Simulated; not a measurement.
# O, PBE: a self-consistent calculation at fixed positions

Program: an electronic-structure code (development build), plane waves with its own PAW datasets. The system is an isolated atom, molecule or cluster in a periodic box.

## Input

Lengths are in Å, energies in eV and positions fractional. Keys for the starting density, mixing and convergence are left out.

```yaml
crystal:
  lattice:
    - [8.563172, 0.0, 0.0]
    - [0.0, 10.699487, 0.0]
    - [0.0, 0.0, 10.973218]
  atoms:
    - { symbol: O, position: [0.037581, 0.465026, 0.385188] }
kpoints:
  mp_grid: { grid: [1, 1, 1], shift: [0.0, 0.0, 0.0] }
magnetization:
  spin_polarized: false
scf:
  occupations: { method: fermi_dirac, width: 0.089 }
  lower_state_search: "off"
hamiltonian:
  pseudopotentials: { kind: paw }
  xc: pbe
basis:
  ecutwfc: 420
```

## Result

- Free energy: -560.2972 eV per cell, -560.2972 eV per atom (its zero depends on the PAW datasets)
- Energy extrapolated to zero smearing: -560.1273 eV per cell
- Valence electrons: 6
- k-points at the start of the run: 1
- Spin: not polarised

Electrons near each atom are the smooth valence density's integral over a sphere (radii in Å: O 0.95). The spheres may overlap, only waves up to 11 Å⁻¹ are summed, and the values aren't ionic charges.

| Atom | Electrons |
|---|---|
| O 1 | 5.00 |

Long-wave Fourier components of the smooth valence density, as its integral over the cell times exp(-iG·r), in electrons:

| h k l | d, Å | Re | Im |
|---|---|---|---|
| 0 0 1 | 10.973 | -4.37 | -3.85 |
| 0 1 0 | 10.700 | -5.67 | -1.27 |
| 1 0 0 | 8.563 | 5.56 | -1.34 |
| 0 1 1 | 7.661 | 3.33 | 4.57 |
| 0 1 -1 | 7.661 | 4.95 | -2.72 |
| 1 0 1 | 6.751 | -4.91 | -2.59 |
| 1 0 -1 | 6.751 | -3.20 | 4.54 |
| 1 1 0 | 6.686 | -5.54 | 0.09 |
| 1 -1 0 | 6.686 | -4.98 | 2.44 |
| 1 1 1 | 5.709 | 4.10 | 3.49 |
| 1 1 -1 | 5.709 | 3.99 | -3.63 |
| 1 -1 1 | 5.709 | 5.20 | 1.41 |
| 1 -1 -1 | 5.709 | 2.07 | -4.98 |
| 0 0 2 | 5.487 | 0.68 | 5.30 |

This state isn't known to be the ground state.
